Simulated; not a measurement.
# Nd4In2Ge4, r2SCAN: a self-consistent calculation at fixed positions

Program: an electronic-structure code (development build), plane waves with its own PAW datasets. The cell is a known structure type with other elements put in, at an estimated volume. It was generated, and needn't be a real material.

## Input

Lengths are in Å, energies in eV and positions fractional. Keys for the starting density, mixing and convergence are left out.

```yaml
crystal:
  lattice:
    - [7.5109663, 0.0, 0.0]
    - [0.0, 7.5109663, 0.0]
    - [0.0, 0.0, 4.29218712]
  atoms:
    - { symbol: Nd, position: [0.17813, 0.67813, 0.5] }
    - { symbol: Nd, position: [0.32187, 0.17813, 0.5] }
    - { symbol: Nd, position: [0.82187, 0.32187, 0.5] }
    - { symbol: Nd, position: [0.67813, 0.82187, 0.5] }
    - { symbol: In, position: [0.0, 0.0, 0.0] }
    - { symbol: In, position: [0.5, 0.5, 0.0] }
    - { symbol: Ge, position: [0.37847, 0.87847, 0.0] }
    - { symbol: Ge, position: [0.12153, 0.37847, 0.0] }
    - { symbol: Ge, position: [0.62153, 0.12153, 0.0] }
    - { symbol: Ge, position: [0.87847, 0.62153, 0.0] }
kpoints:
  mp_grid: { grid: [3, 3, 4], shift: [0.5, 0.5, 0.0] }
magnetization:
  spin_polarized: true
scf:
  occupations: { method: fermi_dirac }
hamiltonian:
  pseudopotentials: { kind: paw }
  xc: r2scan
basis:
  ecutwfc: 500
```

## Result

- Free energy: -57824.7881 eV per cell, -5782.4788 eV per atom (its zero depends on the PAW datasets)
- Energy extrapolated to zero smearing: -57824.6433 eV per cell
- Valence electrons: 138
- k-points at the start of the run: 19 (the crystal's symmetry wasn't imposed)
- Spin: collinear
- Total spin moment of the cell: about 0.0 μB

Electrons near each atom are the smooth valence density's integral over a sphere (radii in Å: Nd 1.40, In 1.40, Ge 1.40). The spheres may overlap, only waves up to 11 Å⁻¹ are summed, and the values aren't ionic charges. The spin moments are the program's own, from other spheres that don't overlap.

| Atom | Electrons | Spin moment, μB |
|---|---|---|
| Nd 1 | 11.57 | -3.29 |
| Nd 2 | 11.57 | -3.29 |
| Nd 3 | 11.57 | 3.29 |
| Nd 4 | 11.57 | 3.29 |
| In 5 | 11.45 | 0.00 |
| In 6 | 11.45 | 0.00 |
| Ge 7 | 13.09 | 0.01 |
| Ge 8 | 13.09 | 0.01 |
| Ge 9 | 13.09 | -0.01 |
| Ge 10 | 13.09 | -0.01 |

Long-wave Fourier components of the smooth valence density, as its integral over the cell times exp(-iG·r), in electrons:

| h k l | d, Å | Re | Im |
|---|---|---|---|
| 1 1 0 | 5.311 | -12.4 | 0.00 |
| 1 -1 0 | 5.311 | -12.4 | 0.00 |
| 0 0 1 | 4.292 | 28.0 | 0.00 |
| 0 2 0 | 3.756 | -0.75 | 0.00 |
| 2 0 0 | 3.756 | -0.75 | 0.00 |
| 1 2 0 | 3.359 | 7.70 | 0.00 |
| 1 -2 0 | 3.359 | -7.70 | 0.00 |
| 2 1 0 | 3.359 | -7.70 | 0.00 |
| 2 -1 0 | 3.359 | 7.70 | 0.00 |
| 1 1 1 | 3.338 | 0.70 | 0.00 |
| 1 1 -1 | 3.338 | 0.70 | 0.00 |
| 1 -1 1 | 3.338 | 0.70 | 0.00 |
| 1 -1 -1 | 3.338 | 0.70 | 0.00 |
| 0 2 1 | 2.826 | 30.9 | 0.00 |

This state isn't known to be the ground state. An open f shell has many self-consistent states, and a run often ends in a higher one.
